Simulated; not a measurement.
# S16Br16, r2SCAN: a self-consistent calculation at fixed positions

Program: an electronic-structure code (development build), plane waves with its own PAW datasets. The cell is a crystal's, with a point defect. It was generated, and needn't be a real material.

## Input

Lengths are in Å, energies in eV and positions fractional. Keys for the starting density, mixing and convergence are left out.

```yaml
crystal:
  lattice:
    - [6.882074, 0.003138, -0.032924]
    - [0.006101, 13.460478, 0.147565]
    - [-1.197963, 0.101469, 9.355634]
  atoms:
    - { symbol: S, position: [0.198279, 0.057742, 0.391192] }
    - { symbol: S, position: [0.200595, 0.04943, 0.897421] }
    - { symbol: Br, position: [0.784077, 0.542528, 0.360035] }
    - { symbol: S, position: [0.783798, 0.565316, 0.835861] }
    - { symbol: S, position: [0.769356, 0.965308, 0.118136] }
    - { symbol: S, position: [0.818793, 0.955907, 0.592011] }
    - { symbol: S, position: [0.183336, 0.454557, 0.12533] }
    - { symbol: S, position: [0.180469, 0.451192, 0.658015] }
    - { symbol: Br, position: [0.668706, 0.139563, 0.38355] }
    - { symbol: Br, position: [0.668125, 0.150881, 0.898987] }
    - { symbol: Br, position: [0.312917, 0.648423, 0.352235] }
    - { symbol: Br, position: [0.307117, 0.649003, 0.810879] }
    - { symbol: Br, position: [0.342211, 0.846084, 0.075953] }
    - { symbol: Br, position: [0.354328, 0.867042, 0.581632] }
    - { symbol: Br, position: [0.627896, 0.349901, 0.14848] }
    - { symbol: Br, position: [0.670089, 0.362858, 0.631184] }
    - { symbol: S, position: [0.020671, 0.152724, 0.236712] }
    - { symbol: Br, position: [0.999559, 0.15138, 0.722844] }
    - { symbol: Br, position: [0.942722, 0.660398, 0.004476] }
    - { symbol: Br, position: [0.886043, 0.640886, 0.519311] }
    - { symbol: Br, position: [0.916006, 0.827213, 0.238949] }
    - { symbol: Br, position: [0.966322, 0.837668, 0.778737] }
    - { symbol: Br, position: [0.055515, 0.352706, 0.512423] }
    - { symbol: Br, position: [0.062489, 0.353435, 0.991082] }
    - { symbol: S, position: [0.398945, 0.141106, 0.021644] }
    - { symbol: S, position: [0.41443, 0.14583, 0.508935] }
    - { symbol: S, position: [0.604356, 0.638161, 0.229517] }
    - { symbol: S, position: [0.594274, 0.640389, 0.724235] }
    - { symbol: S, position: [0.612234, 0.847045, 0.488964] }
    - { symbol: S, position: [0.605809, 0.844108, 0.962322] }
    - { symbol: S, position: [0.403327, 0.370443, 0.285305] }
    - { symbol: S, position: [0.415186, 0.361871, 0.793828] }
kpoints:
  mp_grid: { grid: [3, 2, 2], shift: [0.5, 0.5, 0.5] }
magnetization:
  spin_polarized: false
scf:
  occupations: { method: fermi_dirac }
  lower_state_search: "off"
hamiltonian:
  pseudopotentials: { kind: paw }
  xc: r2scan
basis:
  ecutwfc: 500
```

## Result

- Free energy: -59169.5775 eV per cell, -1849.0493 eV per atom (its zero depends on the PAW datasets)
- Energy extrapolated to zero smearing: -59169.4934 eV per cell
- Valence electrons: 208
- k-points at the start of the run: 6
- Spin: not polarised

Electrons near each atom are the smooth valence density's integral over a sphere (radii in Å: S 1.32, Br 1.40). The spheres may overlap, only waves up to 11 Å⁻¹ are summed, and the values aren't ionic charges.

| Atom | Electrons |
|---|---|
| S 1 | 5.29 |
| S 2 | 5.16 |
| Br 3 | 6.52 |
| S 4 | 5.67 |
| S 5 | 5.00 |
| S 6 | 5.07 |
| S 7 | 5.48 |
| S 8 | 5.41 |
| Br 9 | 6.07 |
| Br 10 | 6.02 |
| Br 11 | 5.98 |
| Br 12 | 6.10 |
| Br 13 | 6.08 |
| Br 14 | 6.20 |
| Br 15 | 6.14 |
| Br 16 | 5.97 |
| S 17 | 5.13 |
| Br 18 | 5.99 |
| Br 19 | 6.11 |
| Br 20 | 6.30 |
| Br 21 | 6.03 |
| Br 22 | 5.98 |
| Br 23 | 6.27 |
| Br 24 | 6.33 |
| S 25 | 5.23 |
| S 26 | 5.32 |
| S 27 | 5.30 |
| S 28 | 5.68 |
| S 29 | 5.37 |
| S 30 | 5.13 |
| S 31 | 5.25 |
| S 32 | 5.03 |

Long-wave Fourier components of the smooth valence density, as the integral over the cell of the density times exp(-iG·r), in electrons:

| h k l | d, Å | Re | Im |
|---|---|---|---|
| 0 1 0 | 13.458 | -3.72 | 2.19 |
| 0 0 1 | 9.348 | -1.23 | 2.28 |
| 0 1 1 | 7.758 | 0.11 | -0.41 |
| 0 1 -1 | 7.600 | 3.47 | 2.14 |
| 1 0 0 | 6.822 | -2.05 | 6.69 |
| 0 2 0 | 6.729 | -3.51 | -2.61 |
| 1 1 0 | 6.094 | -10.6 | 1.26 |
| 1 -1 0 | 6.076 | 9.31 | 0.58 |
| 1 0 -1 | 5.893 | -1.00 | -7.23 |
| 0 2 1 | 5.519 | -4.77 | 1.61 |
| 1 -1 -1 | 5.419 | 0.55 | 0.89 |
| 0 2 -1 | 5.405 | -3.04 | 3.03 |
| 1 1 -1 | 5.377 | -3.31 | 4.75 |
| 1 0 1 | 5.194 | 2.75 | -0.41 |

This state isn't known to be the ground state.
